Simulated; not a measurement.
# H2ZrN2Si2C2, r2SCAN: a self-consistent calculation at fixed positions

Program: an electronic-structure code (development build), plane waves with its own PAW datasets. The cell is a stack of two films. It was generated, and needn't be a real material.

## Input

Lengths are in Å, energies in eV and positions fractional. Keys for the starting density, mixing and convergence are left out.

```yaml
crystal:
  lattice:
    - [3.219054, -0.007777, 0.01473]
    - [-0.743456, -3.047016, -0.001981]
    - [0.03494, -0.003653, 7.678087]
  atoms:
    - { symbol: H, position: [0.146207, 0.447719, 0.086549] }
    - { symbol: H, position: [0.832171, 0.797993, 0.278095] }
    - { symbol: Zr, position: [0.479264, 0.080344, 0.186389] }
    - { symbol: "N", position: [0.632781, 0.790315, 0.626676] }
    - { symbol: "N", position: [0.171791, 0.278458, 0.900313] }
    - { symbol: Si, position: [0.630855, 0.282661, 0.476834] }
    - { symbol: Si, position: [0.122729, 0.793783, 0.754205] }
    - { symbol: C, position: [0.15938, 0.291174, 0.607208] }
    - { symbol: C, position: [0.653096, 0.790441, 0.894762] }
kpoints:
  mp_grid: { grid: [6, 6, 3], shift: [0.5, 0.0, 0.0] }
magnetization:
  spin_polarized: false
scf:
  occupations: { method: fermi_dirac, width: 0.0114 }
  lower_state_search: "off"
hamiltonian:
  pseudopotentials: { kind: paw }
  xc: r2scan
basis:
  ecutwfc: 500
```

## Result

- Free energy: -6767.1875 eV per cell, -751.9097 eV per atom (its zero depends on the PAW datasets)
- Energy extrapolated to zero smearing: -6767.1869 eV per cell
- Valence electrons: 40
- k-points at the start of the run: 54
- Spin: not polarised

Electrons near each atom are the smooth valence density's integral over a sphere (radii in Å: H 0.66, Zr 1.40, N 1.02, Si 1.40, C 1.06). The spheres may overlap, only waves up to 11 Å⁻¹ are summed, and the values aren't ionic charges.

| Atom | Electrons |
|---|---|
| H 1 | 0.69 |
| H 2 | 0.74 |
| Zr 3 | 10.40 |
| N 4 | 5.18 |
| N 5 | 4.85 |
| Si 6 | 4.67 |
| Si 7 | 5.75 |
| C 8 | 4.22 |
| C 9 | 3.75 |

Long-wave Fourier components of the smooth valence density, as its integral over the cell times exp(-iG·r), in electrons:

| h k l | d, Å | Re | Im |
|---|---|---|---|
| 0 0 1 | 7.678 | 2.13 | 2.29 |
| 0 0 2 | 3.839 | -3.28 | -5.41 |
| 1 0 0 | 3.129 | -6.12 | -1.22 |
| 0 1 0 | 3.049 | 5.22 | -2.70 |
| 1 0 1 | 2.907 | 0.03 | 2.32 |
| 1 0 -1 | 2.889 | -0.92 | -7.38 |
| 0 1 1 | 2.834 | -1.97 | -5.47 |
| 0 1 -1 | 2.833 | 4.67 | 2.22 |
| 0 0 3 | 2.559 | -3.47 | 9.24 |
| 1 -1 0 | 2.496 | 2.35 | 3.61 |
| 1 0 2 | 2.436 | 2.87 | 3.54 |
| 1 0 -2 | 2.415 | 2.46 | -4.46 |
| 0 1 2 | 2.389 | -3.16 | -3.25 |
| 0 1 -2 | 2.386 | -3.53 | 1.71 |

This state isn't known to be the ground state.
